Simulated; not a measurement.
# Nd2NO3Al, PBE +U: a self-consistent calculation at fixed positions

Program: an electronic-structure code (development build), plane waves with its own PAW datasets. The cell is strained, with displaced atoms. It was generated, and needn't be a real material.

## Input

Lengths are in Å, energies in eV and positions fractional. Keys for the starting density, mixing and convergence are left out.

```yaml
crystal:
  lattice:
    - [-0.111828, 3.770262, -0.067975]
    - [3.716513, -0.111828, 0.075547]
    - [1.674581, 1.944174, -6.525691]
  atoms:
    - { symbol: Nd, position: [0.662119, 0.648431, 0.692156] }
    - { symbol: "N", position: [0.172197, 0.173062, 0.654814] }
    - { symbol: O, position: [0.499263, 0.016514, 0.991434] }
    - { symbol: O, position: [0.008991, 0.51132, 0.981506] }
    - { symbol: Al, position: [0.005017, 0.996911, 0.006053] }
    - { symbol: O, position: [0.835358, 0.818688, 0.337306] }
    - { symbol: Nd, position: [0.359729, 0.360689, 0.271427] }
kpoints:
  mp_grid: { grid: [5, 5, 3], shift: [0.5, 0.0, 0.0] }
magnetization:
  spin_polarized: true
scf:
  occupations: { method: fermi_dirac }
hamiltonian:
  pseudopotentials: { kind: paw }
  xc: pbe
  hubbard:
    projectors: all-electron-ortho-atomic
    sites: [{ species: Nd, l: f, u_eff: 4.35 }]
basis:
  ecutwfc: 420
```

## Result

- Free energy: -17295.1279 eV per cell, -2470.7326 eV per atom (its zero depends on the PAW datasets)
- Energy extrapolated to zero smearing: -17295.1271 eV per cell
- Valence electrons: 54
- k-points at the start of the run: 38
- Spin: collinear
- Total spin moment of the cell: about 6.0 μB

Electrons near each atom are the smooth valence density's integral over a sphere (radii in Å: Nd 1.40, N 1.02, O 0.95, Al 1.40). The spheres may overlap, only waves up to 11 Å⁻¹ are summed, and the values aren't ionic charges. The spin moments are the program's own, from other spheres that don't overlap.

| Atom | Electrons | Spin moment, μB |
|---|---|---|
| Nd 1 | 11.47 | 2.88 |
| N 2 | 4.74 | -0.08 |
| O 3 | 5.80 | -0.01 |
| O 4 | 5.80 | -0.01 |
| Al 5 | 3.58 | 0.00 |
| O 6 | 5.66 | -0.02 |
| Nd 7 | 11.45 | 2.94 |

Long-wave Fourier components of the smooth valence density, as its integral over the cell times exp(-iG·r), in electrons:

| h k l | d, Å | Re | Im |
|---|---|---|---|
| 0 0 1 | 6.523 | 2.10 | -0.58 |
| 1 0 1 | 3.649 | -5.31 | -1.37 |
| 0 1 0 | 3.605 | -5.09 | 1.09 |
| 1 0 0 | 3.584 | -3.97 | 1.00 |
| 0 1 1 | 3.533 | -4.10 | -1.87 |
| 0 0 2 | 3.261 | -5.79 | -0.72 |
| 1 0 2 | 2.895 | 3.59 | 1.88 |
| 0 1 -1 | 2.877 | 3.83 | -1.57 |
| 1 0 -1 | 2.799 | 3.61 | -2.24 |
| 0 1 2 | 2.770 | 3.43 | 0.90 |
| 1 -1 0 | 2.723 | 10.7 | -1.45 |
| 1 1 1 | 2.568 | 9.61 | 0.62 |
| 1 -1 1 | 2.561 | -14.1 | -2.13 |
| 1 -1 -1 | 2.467 | -13.8 | 1.75 |

This state isn't known to be the ground state. An open f shell has many self-consistent states, and a run often ends in a higher one.
